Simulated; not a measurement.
# Co2CB2Ce, a composed functional: a self-consistent calculation at fixed positions

Program: an electronic-structure code (development build), plane waves with its own PAW datasets. The cell is a known structure type with other elements put in, at an estimated volume. It was generated, and needn't be a real material.

## Input

Lengths are in Å, energies in eV and positions fractional. Keys for the starting density, mixing and convergence are left out.

```yaml
crystal:
  lattice:
    - [0.0, 3.737756, 0.0]
    - [3.737756, 0.0, 0.0]
    - [1.868878, 1.868878, -5.028831]
  atoms:
    - { symbol: Co, position: [0.75, 0.25, 0.5] }
    - { symbol: Co, position: [0.25, 0.75, 0.5] }
    - { symbol: C, position: [0.0, 0.0, 0.0] }
    - { symbol: B, position: [0.145, 0.145, 0.71] }
    - { symbol: B, position: [0.855, 0.855, 0.29] }
    - { symbol: Ce, position: [0.5, 0.5, 0.0] }
kpoints:
  mp_grid: { grid: [5, 5, 4], shift: [0.0, 0.0, 0.5] }
magnetization:
  spin_polarized: false
scf:
  occupations: { method: fermi_dirac }
  lower_state_search: "off"
hamiltonian:
  pseudopotentials: { kind: paw }
  xc:
    exchange: { pbe: { weight: 1.0, kappa: 1.186, mu: 0.1364 } }
    correlation: { pbe: { weight: 1.0, beta: 0.0452 } }
basis:
  ecutwfc: 420
```

## Result

- Free energy: -17259.1764 eV per cell, -2876.5294 eV per atom (its zero depends on the PAW datasets)
- Energy extrapolated to zero smearing: -17259.0987 eV per cell
- Valence electrons: 56
- k-points at the start of the run: 30
- Spin: not polarised

Electrons near each atom are the smooth valence density's integral over a sphere (radii in Å: Co 1.39, C 1.06, B 1.15, Ce 1.40). The spheres may overlap, only waves up to 11 Å⁻¹ are summed, and the values aren't ionic charges.

| Atom | Electrons |
|---|---|
| Co 1 | 17.00 |
| Co 2 | 17.00 |
| C 3 | 4.24 |
| B 4 | 3.37 |
| B 5 | 3.37 |
| Ce 6 | 9.45 |

Long-wave Fourier components of the smooth valence density, as its integral over the cell times exp(-iG·r), in electrons:

| h k l | d, Å | Re | Im |
|---|---|---|---|
| 0 0 1 | 5.029 | -19.8 | 0.00 |
| 0 1 0 | 3.504 | -0.92 | 0.00 |
| 0 1 1 | 3.504 | -0.92 | 0.00 |
| 1 0 0 | 3.504 | -0.92 | 0.00 |
| 1 0 1 | 3.504 | -0.92 | 0.00 |
| 1 1 1 | 2.643 | -15.6 | 0.00 |
| 1 -1 0 | 2.643 | -15.6 | 0.00 |
| 0 0 2 | 2.514 | 26.1 | 0.00 |
| 0 1 2 | 2.496 | -2.94 | 0.00 |
| 0 1 -1 | 2.496 | -2.94 | 0.00 |
| 1 0 2 | 2.496 | -2.94 | 0.00 |
| 1 0 -1 | 2.496 | -2.94 | 0.00 |
| 1 1 0 | 2.340 | 25.5 | 0.00 |
| 1 1 2 | 2.340 | 25.5 | 0.00 |

This state isn't known to be the ground state.
